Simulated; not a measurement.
# BaY2NiO5, a composed functional: a self-consistent calculation at fixed positions

Program: an electronic-structure code (development build), plane waves with its own PAW datasets. The cell matches entry 1546944 of the Crystallography Open Database, at 0.981 times its volume per atom.

## Input

Lengths are in Å, energies in eV and positions fractional. Keys for the starting density, mixing and convergence are left out.

```yaml
crystal:
  lattice:
    - [0.0, 5.724592, 0.0]
    - [3.737231, 0.0, 0.0]
    - [1.868616, 2.862296, -5.62572]
  atoms:
    - { symbol: Ba, position: [0.5, 0.0, 0.0] }
    - { symbol: "Y", position: [0.2027, 0.2027, 0.5946] }
    - { symbol: "Y", position: [0.7973, 0.7973, 0.4054] }
    - { symbol: Ni, position: [0.0, 0.5, 0.0] }
    - { symbol: O, position: [0.3895, 0.6487, 0.7026] }
    - { symbol: O, position: [0.9079, 0.6487, 0.7026] }
    - { symbol: O, position: [0.6105, 0.3513, 0.2974] }
    - { symbol: O, position: [0.0921, 0.3513, 0.2974] }
    - { symbol: O, position: [0.0, 0.0, 0.0] }
kpoints:
  mp_grid: { grid: [2, 3, 2], shift: [0, 0, 0] }
magnetization:
  spin_polarized: false
scf:
  occupations: { method: cold, width: 0.119 }
hamiltonian:
  pseudopotentials: { kind: paw }
  xc: { preset: r2scan0, exx: 0.363 }
basis:
  ecutwfc: 500
```

## Result

The hybrid ran on the mesh above. Its free energy and density were then corrected to a 4×5×3 mesh, by adding the change that an r2SCAN run showed between the two meshes.

- Free energy: -22378.5666 eV per cell, -2486.5074 eV per atom (its zero depends on the PAW datasets)
- Valence electrons: 80
- k-points at the start of the run: 6
- Spin: not polarised

Electrons near each atom are the smooth valence density's integral over a sphere (radii in Å: Ba 1.40, Y 1.40, Ni 1.38, O 0.95). The spheres may overlap, only waves up to 11 Å⁻¹ are summed, and the values aren't ionic charges.

| Atom | Electrons |
|---|---|
| Ba 1 | 7.32 |
| Y 2 | 8.99 |
| Y 3 | 8.99 |
| Ni 4 | 18.09 |
| O 5 | 5.76 |
| O 6 | 5.76 |
| O 7 | 5.76 |
| O 8 | 5.76 |
| O 9 | 5.89 |

Long-wave Fourier components of the smooth valence density, as its integral over the cell times exp(-iG·r), in electrons:

| h k l | d, Å | Re | Im |
|---|---|---|---|
| 0 0 1 | 5.626 | 8.32 | 0.00 |
| 1 0 0 | 5.102 | 20.6 | 0.00 |
| 1 0 1 | 5.102 | 20.6 | 0.00 |
| 0 1 0 | 3.547 | -13.4 | 0.00 |
| 0 1 1 | 3.547 | -13.4 | 0.00 |
| 1 0 2 | 3.137 | 5.08 | 0.00 |
| 1 0 -1 | 3.137 | 5.08 | 0.00 |
| 1 1 1 | 3.129 | -2.70 | 0.00 |
| 1 -1 0 | 3.129 | -2.70 | 0.00 |
| 2 0 1 | 2.862 | 12.8 | 0.00 |
| 0 0 2 | 2.813 | 9.52 | 0.00 |
| 1 1 2 | 2.735 | -19.0 | 0.00 |
| 1 -1 -1 | 2.735 | -19.0 | 0.00 |
| 1 1 0 | 2.735 | -19.0 | 0.00 |

This state isn't known to be the ground state.
